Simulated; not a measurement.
# Br4S4, a composed functional: a self-consistent calculation at fixed positions

Program: an electronic-structure code (development build), plane waves with its own PAW datasets. The cell is a known structure type with other elements put in, at an estimated volume, with no exact symmetry. It was generated, and needn't be a real material.

## Input

Lengths are in Å, energies in eV and positions fractional. Keys for the starting density, mixing and convergence are left out.

```yaml
crystal:
  lattice:
    - [-13.64717093, 0.09812276, -0.06788437]
    - [0.03788451, -3.3425825, 2.58670608]
    - [-0.01149, 3.39415452, 2.65345059]
  atoms:
    - { symbol: Br, position: [0.857999, 0.99228, 0.026276] }
    - { symbol: Br, position: [0.164538, 0.030779, 0.948784] }
    - { symbol: Br, position: [0.654047, 0.510196, 0.581194] }
    - { symbol: Br, position: [0.331545, 0.591378, 0.463003] }
    - { symbol: S, position: [0.95086, 0.170923, 0.436939] }
    - { symbol: S, position: [0.05418, 0.406712, 0.154253] }
    - { symbol: S, position: [0.532436, 0.644487, 0.893205] }
    - { symbol: S, position: [0.445643, 0.933478, 0.727767] }
kpoints:
  mp_grid: { grid: [1, 3, 3], shift: [0, 0, 0] }
magnetization:
  spin_polarized: false
scf:
  occupations: { method: fermi_dirac }
hamiltonian:
  pseudopotentials: { kind: paw }
  xc:
    exchange: pbe
    correlation: pbe
    exx: { coeff: 0.124, omega: 0.281 }
basis:
  ecutwfc: 420
```

## Result

The hybrid ran on the mesh above. Its free energy and density were then corrected to a 2×5×4 mesh, by adding the change that a PBE run showed between the two meshes.

- Free energy: -14744.4160 eV per cell, -1843.0520 eV per atom (its zero depends on the PAW datasets)
- Valence electrons: 52
- k-points at the start of the run: 5
- Spin: not polarised

Electrons near each atom are the smooth valence density's integral over a sphere (radii in Å: Br 1.40, S 1.32). The spheres may overlap, only waves up to 11 Å⁻¹ are summed, and the values aren't ionic charges.

| Atom | Electrons |
|---|---|
| Br 1 | 6.15 |
| Br 2 | 6.06 |
| Br 3 | 6.17 |
| Br 4 | 6.09 |
| S 5 | 5.27 |
| S 6 | 5.21 |
| S 7 | 5.58 |
| S 8 | 5.47 |

Long-wave Fourier components of the smooth valence density, as its integral over the cell times exp(-iG·r), in electrons:

| h k l | d, Å | Re | Im |
|---|---|---|---|
| 1 0 0 | 13.646 | 0.41 | -1.81 |
| 2 0 0 | 6.823 | 7.39 | 1.01 |
| 3 0 0 | 4.548 | -0.46 | 1.82 |
| 0 0 1 | 4.176 | 1.49 | 3.24 |
| 0 1 0 | 4.096 | 0.40 | 1.15 |
| 1 0 1 | 3.994 | 4.37 | -10.6 |
| 1 0 -1 | 3.992 | 5.75 | 9.58 |
| 1 -1 0 | 3.942 | 5.32 | 9.78 |
| 1 1 0 | 3.905 | 7.49 | -11.0 |
| 2 0 1 | 3.563 | 3.24 | -2.83 |
| 2 0 -1 | 3.560 | -0.32 | -4.11 |
| 2 -1 0 | 3.538 | 1.49 | 7.23 |
| 2 1 0 | 3.486 | -1.38 | 4.92 |
| 4 0 0 | 3.411 | -4.91 | 1.41 |

This state isn't known to be the ground state.
